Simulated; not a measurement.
# B2TbRh2, PBE: a self-consistent calculation at fixed positions

Program: an electronic-structure code (development build), plane waves with its own PAW datasets. The cell is a known structure type with other elements put in, then strained and with its atoms displaced. It was generated, and needn't be a real material.

## Input

Lengths are in Å, energies in eV and positions fractional. Keys for the starting density, mixing and convergence are left out.

```yaml
crystal:
  lattice:
    - [0.007687, 3.769133, -0.024206]
    - [3.786834, 0.007687, 0.004382]
    - [1.891847, 1.918314, -4.673033]
  atoms:
    - { symbol: B, position: [0.276315, 0.358398, 0.277858] }
    - { symbol: B, position: [0.599128, 0.626668, 0.731286] }
    - { symbol: Tb, position: [0.977922, 0.941181, 0.007328] }
    - { symbol: Rh, position: [0.769347, 0.226887, 0.535834] }
    - { symbol: Rh, position: [0.287148, 0.728911, 0.482838] }
kpoints:
  mp_grid: { grid: [5, 5, 4], shift: [0.0, 0.5, 0.5] }
magnetization:
  spin_polarized: false
scf:
  occupations: { method: fermi_dirac }
  lower_state_search: "off"
hamiltonian:
  pseudopotentials: { kind: paw }
  xc: pbe
basis:
  ecutwfc: 420
```

## Result

- Free energy: -23058.2316 eV per cell, -4611.6463 eV per atom (its zero depends on the PAW datasets)
- Energy extrapolated to zero smearing: -23057.8218 eV per cell
- Valence electrons: 59
- k-points at the start of the run: 50
- Spin: not polarised

Electrons near each atom are the smooth valence density's integral over a sphere (radii in Å: B 1.15, Tb 1.40, Rh 1.40). The spheres may overlap, only waves up to 11 Å⁻¹ are summed, and the values aren't ionic charges.

| Atom | Electrons |
|---|---|
| B 1 | 3.18 |
| B 2 | 2.99 |
| Tb 3 | 17.00 |
| Rh 4 | 16.97 |
| Rh 5 | 16.81 |

Long-wave Fourier components of the smooth valence density, as its integral over the cell times exp(-iG·r), in electrons:

| h k l | d, Å | Re | Im |
|---|---|---|---|
| 0 0 1 | 4.663 | -12.9 | 0.92 |
| 0 1 0 | 3.511 | 10.0 | 4.64 |
| 1 0 1 | 3.510 | 7.91 | 0.90 |
| 0 1 1 | 3.506 | 14.0 | 4.43 |
| 1 0 0 | 3.479 | 9.85 | 1.33 |
| 1 1 1 | 2.677 | -7.55 | 7.56 |
| 1 -1 0 | 2.666 | -5.90 | 4.40 |
| 1 0 2 | 2.413 | 15.3 | -0.53 |
| 0 1 -1 | 2.405 | 7.34 | 3.40 |
| 0 1 2 | 2.400 | 5.20 | 2.46 |
| 1 0 -1 | 2.383 | 14.4 | 1.90 |
| 0 0 2 | 2.331 | 23.0 | -2.55 |
| 1 1 2 | 2.329 | 24.1 | 1.24 |
| 1 -1 1 | 2.325 | 24.0 | -8.52 |

This state isn't known to be the ground state.
